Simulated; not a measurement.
# Pb4O4H2I2Si, r2SCAN: a self-consistent calculation at fixed positions

Program: an electronic-structure code (development build), plane waves with its own PAW datasets. The cell is a crystal's, with a point defect. It was generated, and needn't be a real material.

## Input

Lengths are in Å, energies in eV and positions fractional. Keys for the starting density, mixing and convergence are left out.

```yaml
crystal:
  lattice:
    - [-0.005438, 4.239585, -0.02881]
    - [6.985152, -2.128891, 0.020708]
    - [3.432615, 0.058577, -9.165023]
  atoms:
    - { symbol: Pb, position: [0.628068, 0.286138, 0.461218] }
    - { symbol: Pb, position: [0.347092, 0.713426, 0.528771] }
    - { symbol: Pb, position: [0.6634, 0.336597, 0.859207] }
    - { symbol: Pb, position: [0.338886, 0.653225, 0.14296] }
    - { symbol: O, position: [0.745142, 0.502448, 0.605695] }
    - { symbol: O, position: [0.223843, 0.505488, 0.380592] }
    - { symbol: O, position: [0.745749, 0.49156, 0.161191] }
    - { symbol: O, position: [0.268438, 0.519585, 0.833399] }
    - { symbol: H, position: [0.691689, 0.373414, 0.120254] }
    - { symbol: H, position: [0.315287, 0.608344, 0.896313] }
    - { symbol: I, position: [0.508533, 0.985472, 0.764734] }
    - { symbol: I, position: [0.50748, 0.024628, 0.236546] }
    - { symbol: Si, position: [0.173932, 0.325502, 0.067088] }
kpoints:
  mp_grid: { grid: [5, 3, 2], shift: [0.5, 0.5, 0.5] }
magnetization:
  spin_polarized: false
scf:
  occupations: { method: fermi_dirac }
  lower_state_search: "off"
hamiltonian:
  pseudopotentials: { kind: paw }
  xc: r2scan
total_charge: 1
basis:
  ecutwfc: 500
```

## Result

- Free energy: -65688.0422 eV per cell, -5052.9263 eV per atom (its zero depends on the PAW datasets)
- Energy extrapolated to zero smearing: -65687.9909 eV per cell
- Valence electrons: 119
- k-points at the start of the run: 15
- Spin: not polarised

Electrons near each atom are the smooth valence density's integral over a sphere (radii in Å: Pb 1.40, O 0.95, H 0.66, I 1.40, Si 1.40). The spheres may overlap, only waves up to 11 Å⁻¹ are summed, and the values aren't ionic charges.

| Atom | Electrons |
|---|---|
| Pb 1 | 11.81 |
| Pb 2 | 11.82 |
| Pb 3 | 11.92 |
| Pb 4 | 12.03 |
| O 5 | 5.54 |
| O 6 | 5.59 |
| O 7 | 5.77 |
| O 8 | 5.78 |
| H 9 | 0.94 |
| H 10 | 0.96 |
| I 11 | 15.12 |
| I 12 | 15.13 |
| Si 13 | 3.01 |

Long-wave Fourier components of the smooth valence density, as its integral over the cell times exp(-iG·r), in electrons:

| h k l | d, Å | Re | Im |
|---|---|---|---|
| 0 0 1 | 9.168 | -4.51 | -2.63 |
| 0 1 0 | 6.541 | -14.0 | -3.37 |
| 0 1 1 | 6.509 | 4.82 | -1.18 |
| 0 1 -1 | 4.615 | -2.80 | -3.91 |
| 0 0 2 | 4.584 | -13.4 | -0.34 |
| 0 1 2 | 4.582 | -4.20 | 1.14 |
| 1 -1 0 | 4.041 | -44.9 | 1.33 |
| 1 0 0 | 4.024 | -46.6 | -1.15 |
| 1 0 1 | 3.860 | -4.48 | -1.02 |
| 1 -1 -1 | 3.835 | 0.38 | 2.16 |
| 1 -1 1 | 3.575 | 8.74 | 2.66 |
| 1 0 -1 | 3.531 | 9.08 | 0.31 |
| 0 2 1 | 3.491 | -4.07 | 1.03 |
| 0 2 0 | 3.271 | 18.0 | -1.90 |

This state isn't known to be the ground state.
